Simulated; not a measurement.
# Au4Se8Na4, PBE: a self-consistent calculation at fixed positions

Program: an electronic-structure code (development build), plane waves with its own PAW datasets. The cell is strained, with displaced atoms. It was generated, and needn't be a real material.

## Input

Lengths are in Å, energies in eV and positions fractional. Keys for the starting density, mixing and convergence are left out.

```yaml
crystal:
  lattice:
    - [7.040217, -0.000172, 0.038728]
    - [-0.000206, 8.878121, 0.002494]
    - [-1.742855, 0.001976, 6.457775]
  atoms:
    - { symbol: Au, position: [0.204524, 0.621606, 0.011076] }
    - { symbol: Au, position: [0.730599, 0.123597, 0.493634] }
    - { symbol: Au, position: [0.789739, 0.327247, 0.995824] }
    - { symbol: Au, position: [0.188063, 0.879342, 0.532667] }
    - { symbol: Se, position: [0.439552, 0.843362, 0.285563] }
    - { symbol: Se, position: [0.590233, 0.2936, 0.277747] }
    - { symbol: Se, position: [0.614297, 0.158005, 0.821327] }
    - { symbol: Se, position: [0.425905, 0.652374, 0.739008] }
    - { symbol: Na, position: [0.268906, 0.382253, 0.487569] }
    - { symbol: Na, position: [0.728086, 0.866898, 0.017407] }
    - { symbol: Na, position: [0.723616, 0.60658, 0.487968] }
    - { symbol: Na, position: [0.279382, 0.124225, 0.978549] }
    - { symbol: Se, position: [0.010692, 0.610064, 0.207798] }
    - { symbol: Se, position: [0.972297, 0.09351, 0.260381] }
    - { symbol: Se, position: [0.024942, 0.454858, 0.827454] }
    - { symbol: Se, position: [0.973567, 0.924187, 0.718038] }
kpoints:
  mp_grid: { grid: [3, 2, 3], shift: [0.5, 0.0, 0.0] }
magnetization:
  spin_polarized: false
scf:
  occupations: { method: fermi_dirac }
  lower_state_search: "off"
hamiltonian:
  pseudopotentials: { kind: paw }
  xc: pbe
basis:
  ecutwfc: 420
```

## Result

- Free energy: -102297.2410 eV per cell, -6393.5776 eV per atom (its zero depends on the PAW datasets)
- Energy extrapolated to zero smearing: -102297.2051 eV per cell
- Valence electrons: 240
- k-points at the start of the run: 10
- Spin: not polarised

Electrons near each atom are the smooth valence density's integral over a sphere (radii in Å: Au 1.40, Se 1.40, Na 1.40). The spheres may overlap, only waves up to 11 Å⁻¹ are summed, and the values aren't ionic charges.

| Atom | Electrons |
|---|---|
| Au 1 | 18.38 |
| Au 2 | 18.13 |
| Au 3 | 18.16 |
| Au 4 | 17.89 |
| Se 5 | 14.86 |
| Se 6 | 15.40 |
| Se 7 | 15.52 |
| Se 8 | 14.87 |
| Na 9 | 8.19 |
| Na 10 | 8.27 |
| Na 11 | 8.22 |
| Na 12 | 8.23 |
| Se 13 | 15.34 |
| Se 14 | 14.89 |
| Se 15 | 15.47 |
| Se 16 | 15.24 |

Long-wave Fourier components of the smooth valence density, as the integral over the cell of the density times exp(-iG·r), in electrons:

| h k l | d, Å | Re | Im |
|---|---|---|---|
| 0 1 0 | 8.878 | 7.04 | -1.97 |
| 1 0 0 | 6.807 | 16.2 | 8.50 |
| 0 0 1 | 6.467 | 6.54 | -1.35 |
| 1 0 -1 | 5.432 | 6.36 | -0.76 |
| 1 1 0 | 5.402 | 44.3 | 22.5 |
| 1 -1 0 | 5.402 | -54.2 | 6.45 |
| 0 1 1 | 5.229 | -33.3 | -10.6 |
| 0 1 -1 | 5.226 | -23.4 | -6.00 |
| 1 -1 -1 | 4.634 | -18.0 | 0.30 |
| 1 1 -1 | 4.633 | -13.4 | 0.64 |
| 0 2 0 | 4.439 | -4.78 | -15.1 |
| 1 0 1 | 4.185 | 15.9 | 3.25 |
| 1 1 1 | 3.786 | -28.0 | 9.96 |
| 1 -1 1 | 3.785 | -33.3 | 12.3 |

This state isn't known to be the ground state.
